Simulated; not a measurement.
# GaTiFe2, LDA +U with spin-orbit coupling: a self-consistent calculation at fixed positions

Program: an electronic-structure code (development build), plane waves with its own PAW datasets. The cell is strained, with displaced atoms. It was generated, and needn't be a real material.

## Input

Lengths are in Å, energies in eV and positions fractional. Keys for the starting density, mixing and convergence are left out.

```yaml
crystal:
  lattice:
    - [-0.020043, 2.814658, 2.828853]
    - [2.840428, -0.090827, 2.899637]
    - [2.818529, 2.863543, -0.068928]
  atoms:
    - { symbol: Ga, position: [0.026738, 0.929295, 0.029767] }
    - { symbol: Ti, position: [0.528811, 0.470466, 0.473888], spin: 1, spin_axis: [-0.00502, 0.70532, 0.70887] }
    - { symbol: Fe, position: [0.259013, 0.224003, 0.215588], spin: 4, spin_axis: [-0.00502, 0.70532, 0.70887] }
    - { symbol: Fe, position: [0.817581, 0.692997, 0.756684], spin: 4, spin_axis: [-0.00502, 0.70532, 0.70887] }
kpoints:
  mp_grid: { grid: [6, 5, 5], shift: [0.0, 0.5, 0.5] }
magnetization:
  noncollinear: true
  spin_orbit: true
scf:
  occupations: { method: cold, width: 0.0663 }
hamiltonian:
  pseudopotentials: { kind: paw_fr }
  xc: lda
  hubbard:
    projectors: all-electron-ortho-atomic
    sites:
      - { species: Fe, l: d, u_eff: 6.22 }
      - { species: Ti, l: d, u_eff: 1.53 }
basis:
  ecutwfc: 420
```

## Result

- Free energy: -14988.5027 eV per cell, -3747.1257 eV per atom (its zero depends on the PAW datasets)
- Energy extrapolated to zero smearing: -14988.5025 eV per cell
- Valence electrons: 57
- k-points at the start of the run: 150
- Spin: spinor wavefunctions
- Total spin moment of the cell: about (2.1, 1.3, 1.5) μB

Electrons near each atom are the smooth valence density's integral over a sphere (radii in Å: Ga 1.40, Ti 1.40, Fe 1.40). The spheres may overlap, only waves up to 11 Å⁻¹ are summed, and the values aren't ionic charges. The spin moments are the program's own, under a smooth weight round each atom that overlaps its neighbours', so an atom can show some of a neighbour's spin and they needn't add up to the total.

| Atom | Electrons | Spin moment (x, y, z), μB |
|---|---|---|
| Ga 1 | 12.81 | 0.02, 0.01, 0.02 |
| Ti 2 | 11.52 | -0.44, -0.29, -0.32 |
| Fe 3 | 16.17 | 2.35, 0.11, 0.01 |
| Fe 4 | 16.19 | 0.19, 1.49, 1.79 |

Eigenvalues of the Hubbard occupation matrices (spin and orbital together):

- Ti 2 3d: 0.17 0.18 0.23 0.24 0.25 0.26 0.27 0.43 0.46 0.65
- Fe 3 3d: 0.10 0.11 0.16 0.86 0.87 0.93 0.94 0.95 0.95 0.96
- Fe 4 3d: 0.09 0.12 0.17 0.85 0.86 0.93 0.94 0.95 0.95 0.96

Long-wave Fourier components of the smooth valence density, as the integral over the cell of the density times exp(-iG·r), in electrons:

| h k l | d, Å | Re | Im |
|---|---|---|---|
| 0 1 0 | 3.388 | -1.44 | 2.11 |
| 0 0 1 | 3.353 | 4.78 | -2.86 |
| 1 0 0 | 3.280 | 6.02 | -1.24 |
| 1 1 1 | 3.250 | -3.35 | -1.02 |
| 1 1 0 | 2.896 | -6.68 | 2.03 |
| 1 0 1 | 2.882 | -5.64 | 0.05 |
| 0 1 1 | 2.839 | -5.75 | -2.92 |
| 0 1 -1 | 2.094 | 27.8 | 7.30 |
| 1 -1 0 | 2.038 | 24.8 | -13.7 |
| 1 2 1 | 2.028 | 26.4 | 11.3 |
| 1 0 -1 | 2.027 | 27.7 | -7.00 |
| 1 1 2 | 2.008 | 27.0 | 3.99 |
| 2 1 1 | 1.995 | 27.0 | -2.67 |
| 1 2 0 | 1.768 | 0.83 | 3.34 |

This state isn't known to be the ground state.
